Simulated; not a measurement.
# Cl6Au4, PBE: a self-consistent calculation at fixed positions

Program: an electronic-structure code (development build), plane waves with its own PAW datasets. The cell is a known structure type with other elements put in, at an estimated volume. It was generated, and needn't be a real material.

## Input

Lengths are in Å, energies in eV and positions fractional. Keys for the starting density, mixing and convergence are left out.

```yaml
crystal:
  lattice:
    - [0.0, 0.0, 4.725504]
    - [0.0, -6.476329, 2.362752]
    - [7.896566, 0.0, -2.362752]
  atoms:
    - { symbol: Cl, position: [0.8107, 0.0, 0.0] }
    - { symbol: Cl, position: [0.5607, 0.5, 0.5] }
    - { symbol: Cl, position: [0.9391, 0.5332, 0.165] }
    - { symbol: Cl, position: [0.3073, 0.4668, 0.835] }
    - { symbol: Cl, position: [0.5241, 0.0332, 0.335] }
    - { symbol: Cl, position: [0.2223, 0.9668, 0.665] }
    - { symbol: Au, position: [0.5871, 0.7342, 0.9084] }
    - { symbol: Au, position: [0.4129, 0.2658, 0.0916] }
    - { symbol: Au, position: [0.4287, 0.2342, 0.5916] }
    - { symbol: Au, position: [0.0713, 0.7658, 0.4084] }
kpoints:
  mp_grid: { grid: [4, 3, 3], shift: [0.5, 0.0, 0.0] }
magnetization:
  spin_polarized: false
scf:
  occupations: { method: fermi_dirac }
  lower_state_search: "off"
hamiltonian:
  pseudopotentials: { kind: paw }
  xc: pbe
basis:
  ecutwfc: 420
```

## Result

- Free energy: -59074.7403 eV per cell, -5907.4740 eV per atom (its zero depends on the PAW datasets)
- Energy extrapolated to zero smearing: -59074.6303 eV per cell
- Valence electrons: 118
- k-points at the start of the run: 18
- Spin: not polarised

Electrons near each atom are the smooth valence density's integral over a sphere (radii in Å: Cl 1.28, Au 1.40). The spheres may overlap, only waves up to 11 Å⁻¹ are summed, and the values aren't ionic charges.

| Atom | Electrons |
|---|---|
| Cl 1 | 6.28 |
| Cl 2 | 6.28 |
| Cl 3 | 6.22 |
| Cl 4 | 6.22 |
| Cl 5 | 6.22 |
| Cl 6 | 6.22 |
| Au 7 | 17.76 |
| Au 8 | 17.76 |
| Au 9 | 17.76 |
| Au 10 | 17.76 |

Long-wave Fourier components of the smooth valence density, as its integral over the cell times exp(-iG·r), in electrons:

| h k l | d, Å | Re | Im |
|---|---|---|---|
| 0 1 1 | 5.008 | -5.08 | 0.00 |
| 0 1 -1 | 5.008 | -5.08 | 0.00 |
| 1 0 0 | 4.274 | -29.0 | -13.1 |
| 1 0 -1 | 4.274 | -13.1 | 29.0 |
| 1 1 0 | 4.274 | -13.1 | 29.0 |
| 1 1 -1 | 4.274 | -29.0 | -13.1 |
| 0 0 2 | 3.948 | 23.4 | 0.00 |
| 1 0 1 | 3.394 | -9.20 | -0.87 |
| 1 0 -2 | 3.394 | 0.87 | -9.20 |
| 1 1 1 | 3.394 | 0.87 | -9.20 |
| 1 1 -2 | 3.394 | -9.20 | -0.87 |
| 0 1 2 | 3.371 | -43.6 | 0.00 |
| 0 1 -2 | 3.371 | 43.6 | 0.00 |
| 0 2 0 | 3.238 | -27.1 | 0.00 |

This state isn't known to be the ground state.
